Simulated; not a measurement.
# InBr6, PBE: a self-consistent calculation at fixed positions

Program: an electronic-structure code (development build), plane waves with its own PAW datasets. The system is an isolated atom, molecule or cluster in a periodic box.

## Input

Lengths are in Å, energies in eV and positions fractional. Keys for the starting density, mixing and convergence are left out.

```yaml
crystal:
  lattice:
    - [14.540875, 0.0, 0.0]
    - [0.0, 14.145621, 0.0]
    - [0.0, 0.0, 14.032978]
  atoms:
    - { symbol: In, position: [0.502832308, 0.499571273, 0.501154473] }
    - { symbol: Br, position: [0.523974977, 0.657661325, 0.579015166] }
    - { symbol: Br, position: [0.463270348, 0.580456086, 0.345086631] }
    - { symbol: Br, position: [0.479067745, 0.342338675, 0.419040373] }
    - { symbol: Br, position: [0.541820247, 0.416396277, 0.654913369] }
    - { symbol: Br, position: [0.333033123, 0.502247508, 0.545564625] }
    - { symbol: Br, position: [0.666966877, 0.496546359, 0.453951756] }
kpoints:
  mp_grid: { grid: [1, 1, 1], shift: [0.0, 0.0, 0.0] }
magnetization:
  spin_polarized: true
scf:
  occupations: { method: fermi_dirac }
hamiltonian:
  pseudopotentials: { kind: paw }
  xc: pbe
basis:
  ecutwfc: 420
```

## Result

- Free energy: -22296.9029 eV per cell, -3185.2718 eV per atom (its zero depends on the PAW datasets)
- Energy extrapolated to zero smearing: -22296.7434 eV per cell
- Valence electrons: 55
- k-points at the start of the run: 1
- Spin: collinear
- Total spin moment of the cell: about 2.6 μB

Electrons near each atom are the smooth valence density's integral over a sphere (radii in Å: In 1.40, Br 1.40). The spheres may overlap, only waves up to 11 Å⁻¹ are summed, and the values aren't ionic charges. The spin moments are the program's own, from other spheres that don't overlap.

| Atom | Electrons | Spin moment, μB |
|---|---|---|
| In 1 | 11.72 | -0.01 |
| Br 2 | 5.95 | 0.28 |
| Br 3 | 5.94 | 0.31 |
| Br 4 | 5.94 | 0.30 |
| Br 5 | 5.95 | 0.28 |
| Br 6 | 5.93 | 0.30 |
| Br 7 | 5.97 | 0.28 |

Long-wave Fourier components of the smooth valence density, as its integral over the cell times exp(-iG·r), in electrons:

| h k l | d, Å | Re | Im |
|---|---|---|---|
| 1 0 0 | 14.541 | -45.7 | 0.56 |
| 0 1 0 | 14.146 | -45.0 | -0.20 |
| 0 0 1 | 14.033 | -44.7 | 0.01 |
| 1 1 0 | 10.139 | 36.7 | -0.28 |
| 1 -1 0 | 10.139 | 36.3 | -0.59 |
| 1 0 1 | 10.098 | 36.3 | -0.40 |
| 1 0 -1 | 10.098 | 36.9 | -0.47 |
| 0 1 1 | 9.962 | 37.0 | 0.12 |
| 0 1 -1 | 9.962 | 37.0 | 0.09 |
| 1 1 1 | 8.219 | -29.5 | 0.27 |
| 1 1 -1 | 8.219 | -28.9 | 0.26 |
| 1 -1 1 | 8.219 | -30.2 | 0.34 |
| 1 -1 -1 | 8.219 | -29.2 | 0.52 |
| 2 0 0 | 7.270 | 27.5 | -0.97 |

This state isn't known to be the ground state.
